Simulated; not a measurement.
# Cr2S2, PBE +U: a self-consistent calculation at fixed positions

Program: an electronic-structure code (development build), plane waves with its own PAW datasets. The cell is a known structure type with other elements put in, at an estimated volume. It was generated, and needn't be a real material.

## Input

Lengths are in Å, energies in eV and positions fractional. Keys for the starting density, mixing and convergence are left out.

```yaml
crystal:
  lattice:
    - [5.30321255, 2.65160627, 2.65160627]
    - [2.65160627, 5.30321255, 2.65160627]
    - [2.65160627, 2.65160627, 5.30321255]
  atoms:
    - { symbol: Cr, position: [0.0, 0.0, 0.0], spin: 4.0 }
    - { symbol: Cr, position: [0.5, 0.5, 0.5], spin: 4.0 }
    - { symbol: S, position: [0.25, 0.25, 0.25] }
    - { symbol: S, position: [0.75, 0.75, 0.75] }
kpoints:
  mp_grid: { grid: [6, 6, 6], shift: [0.0, 0.0, 0.0] }
magnetization:
  spin_polarized: true
scf:
  occupations: { method: fermi_dirac, width: 0.064 }
  lower_state_search: "off"
hamiltonian:
  pseudopotentials: { kind: paw }
  xc: pbe
  hubbard:
    projectors: all-electron-ortho-atomic
    sites: [{ species: Cr, l: d, u_eff: 6.43 }]
basis:
  ecutwfc: 420
```

## Result

- Free energy: -8556.6442 eV per cell, -2139.1611 eV per atom (its zero depends on the PAW datasets)
- Energy extrapolated to zero smearing: -8556.6335 eV per cell
- Valence electrons: 40
- k-points at the start of the run: 32
- Spin: collinear
- Total spin moment of the cell: about 8.0 μB

Electrons near each atom are the smooth valence density's integral over a sphere (radii in Å: Cr 1.40, S 1.32). The spheres may overlap, only waves up to 11 Å⁻¹ are summed, and the values aren't ionic charges. The spin moments are the program's own, from other spheres that don't overlap.

| Atom | Electrons | Spin moment, μB |
|---|---|---|
| Cr 1 | 12.92 | 3.91 |
| Cr 2 | 12.92 | 3.91 |
| S 3 | 5.34 | -0.36 |
| S 4 | 5.34 | -0.36 |

Long-wave Fourier components of the smooth valence density, as the integral over the cell of the density times exp(-iG·r), in electrons:

| h k l | d, Å | Re | Im |
|---|---|---|---|
| 0 1 1 | 3.062 | 13.6 | 0.00 |
| 1 0 1 | 3.062 | 13.6 | 0.00 |
| 1 1 0 | 3.062 | 13.6 | 0.00 |
| 2 2 2 | 3.062 | 13.6 | 0.00 |
| 1 1 2 | 2.652 | 21.4 | 0.00 |
| 1 2 1 | 2.652 | 21.4 | 0.00 |
| 2 1 1 | 2.652 | 21.4 | 0.00 |
| 0 1 -1 | 1.875 | 13.7 | 0.00 |
| 1 0 -1 | 1.875 | 13.7 | 0.00 |
| 1 -1 0 | 1.875 | 13.7 | 0.00 |
| 2 3 3 | 1.875 | 13.7 | 0.00 |
| 3 2 3 | 1.875 | 13.7 | 0.00 |
| 3 3 2 | 1.875 | 13.7 | 0.00 |
| 0 0 2 | 1.599 | 9.98 | 0.00 |

This state isn't known to be the ground state.
